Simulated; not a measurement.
# Ru2K2O8Se, r2SCAN: a self-consistent calculation at fixed positions

Program: an electronic-structure code (development build), plane waves with its own PAW datasets. The cell is a crystal's, with a point defect. It was generated, and needn't be a real material.

## Input

Lengths are in Å, energies in eV and positions fractional. Keys for the starting density, mixing and convergence are left out.

```yaml
crystal:
  lattice:
    - [-0.078189, 5.859236, -0.018205]
    - [5.795128, -0.078189, -0.011689]
    - [2.872006, 2.911606, -6.89766]
  atoms:
    - { symbol: Ru, position: [0.030767, 0.009769, 0.958876] }
    - { symbol: Ru, position: [0.754911, 0.254124, 0.506076] }
    - { symbol: K, position: [0.491471, 0.506668, 0.011806] }
    - { symbol: K, position: [0.253131, 0.789949, 0.473261] }
    - { symbol: O, position: [0.188849, 0.297339, 0.859448] }
    - { symbol: O, position: [0.055156, 0.215514, 0.3646] }
    - { symbol: O, position: [0.956409, 0.833808, 0.865084] }
    - { symbol: O, position: [0.572212, 0.456237, 0.359246] }
    - { symbol: O, position: [0.580611, 0.952547, 0.629331] }
    - { symbol: O, position: [0.662932, 0.048579, 0.155494] }
    - { symbol: O, position: [0.809755, 0.408269, 0.655885] }
    - { symbol: O, position: [0.186508, 0.806887, 0.147308] }
    - { symbol: Se, position: [0.62145, 0.101632, 0.833541] }
kpoints:
  mp_grid: { grid: [4, 4, 3], shift: [0.5, 0.0, 0.0] }
magnetization:
  spin_polarized: false
scf:
  occupations: { method: fermi_dirac }
  lower_state_search: "off"
hamiltonian:
  pseudopotentials: { kind: paw }
  xc: r2scan
basis:
  ecutwfc: 500
```

## Result

- Free energy: -24878.4505 eV per cell, -1913.7270 eV per atom (its zero depends on the PAW datasets)
- Energy extrapolated to zero smearing: -24878.3367 eV per cell
- Valence electrons: 114
- k-points at the start of the run: 24
- Spin: not polarised

Electrons near each atom are the smooth valence density's integral over a sphere (radii in Å: Ru 1.40, K 1.40, O 0.95, Se 1.40). The spheres may overlap, only waves up to 11 Å⁻¹ are summed, and the values aren't ionic charges.

| Atom | Electrons |
|---|---|
| Ru 1 | 16.69 |
| Ru 2 | 16.40 |
| K 3 | 7.84 |
| K 4 | 7.82 |
| O 5 | 5.78 |
| O 6 | 5.58 |
| O 7 | 5.88 |
| O 8 | 5.44 |
| O 9 | 5.72 |
| O 10 | 5.38 |
| O 11 | 5.74 |
| O 12 | 5.44 |
| Se 13 | 15.41 |

Long-wave Fourier components of the smooth valence density, as its integral over the cell times exp(-iG·r), in electrons:

| h k l | d, Å | Re | Im |
|---|---|---|---|
| 0 0 1 | 6.883 | 6.45 | 14.1 |
| 1 0 1 | 5.402 | -5.87 | -12.2 |
| 1 0 0 | 5.378 | 0.01 | 16.9 |
| 0 1 1 | 5.348 | 24.5 | 19.9 |
| 0 1 0 | 5.332 | 23.3 | -20.0 |
| 1 -1 0 | 4.176 | -13.7 | 0.43 |
| 1 1 1 | 4.065 | -11.8 | 5.33 |
| 1 0 2 | 3.623 | 12.7 | 5.64 |
| 0 1 2 | 3.604 | 12.0 | 4.80 |
| 1 0 -1 | 3.601 | 16.3 | -9.51 |
| 0 1 -1 | 3.590 | 6.72 | -2.10 |
| 1 -1 1 | 3.572 | 26.6 | -7.27 |
| 1 -1 -1 | 3.568 | 27.8 | 5.50 |
| 1 1 2 | 3.511 | 24.5 | -5.61 |

This state isn't known to be the ground state.
